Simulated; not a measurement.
# Au3In3La3, r2SCAN0: a self-consistent calculation at fixed positions

Program: an electronic-structure code (development build), plane waves with its own PAW datasets. The cell is strained, with displaced atoms. It was generated, and needn't be a real material.

## Input

Lengths are in Å, energies in eV and positions fractional. Keys for the starting density, mixing and convergence are left out.

```yaml
crystal:
  lattice:
    - [7.916729, 0.00531, 0.001978]
    - [-3.953766, 6.831195, -0.003239]
    - [0.001105, -0.001451, 4.413082]
  atoms:
    - { symbol: Au, position: [0.999105, 0.00137, 0.527397] }
    - { symbol: In, position: [0.243573, 0.998354, 0.005342] }
    - { symbol: In, position: [0.767645, 0.749538, 0.959369] }
    - { symbol: In, position: [0.996036, 0.234304, 0.00203] }
    - { symbol: Au, position: [0.304466, 0.623079, 0.004745] }
    - { symbol: Au, position: [0.670285, 0.352029, 0.032307] }
    - { symbol: La, position: [0.576193, 0.008408, 0.491456] }
    - { symbol: La, position: [0.417677, 0.41291, 0.473026] }
    - { symbol: La, position: [0.01315, 0.624571, 0.472334] }
kpoints:
  mp_grid: { grid: [2, 2, 2], shift: [0, 0, 0] }
magnetization:
  spin_polarized: false
scf:
  occupations: { method: fermi_dirac }
hamiltonian:
  pseudopotentials: { kind: paw }
  xc: r2scan0
basis:
  ecutwfc: 500
```

## Result

The hybrid ran on the mesh above. Its free energy and density were then corrected to a 3×3×4 mesh, by adding the change that an r2SCAN run showed between the two meshes.

- Free energy: -75117.4327 eV per cell, -8346.3814 eV per atom (its zero depends on the PAW datasets)
- Valence electrons: 129
- k-points at the start of the run: 8
- Spin: not polarised

Electrons near each atom are the smooth valence density's integral over a sphere (radii in Å: Au 1.40, In 1.40, La 1.40). The spheres may overlap, only waves up to 11 Å⁻¹ are summed, and the values aren't ionic charges.

| Atom | Electrons |
|---|---|
| Au 1 | 17.97 |
| In 2 | 11.51 |
| In 3 | 11.50 |
| In 4 | 11.45 |
| Au 5 | 17.92 |
| Au 6 | 17.93 |
| La 7 | 8.05 |
| La 8 | 8.10 |
| La 9 | 8.12 |

Long-wave Fourier components of the smooth valence density, as its integral over the cell times exp(-iG·r), in electrons:

| h k l | d, Å | Re | Im |
|---|---|---|---|
| 1 0 0 | 6.854 | 9.81 | -1.83 |
| 1 -1 0 | 6.846 | 9.62 | -3.40 |
| 0 1 0 | 6.834 | 2.28 | -0.61 |
| 0 0 1 | 4.413 | 25.1 | -1.53 |
| 2 -1 0 | 3.958 | 29.8 | 9.69 |
| 1 1 0 | 3.951 | 27.8 | -0.87 |
| 1 -2 0 | 3.946 | 21.8 | -7.76 |
| 1 0 1 | 3.711 | -11.4 | 3.33 |
| 1 -1 1 | 3.711 | -14.6 | 6.41 |
| 1 0 -1 | 3.710 | -9.62 | -4.84 |
| 0 1 -1 | 3.708 | -14.7 | -7.09 |
| 1 -1 -1 | 3.708 | -9.28 | -5.60 |
| 0 1 1 | 3.706 | -23.0 | 3.25 |
| 2 0 0 | 3.427 | -2.48 | -1.58 |

This state isn't known to be the ground state.
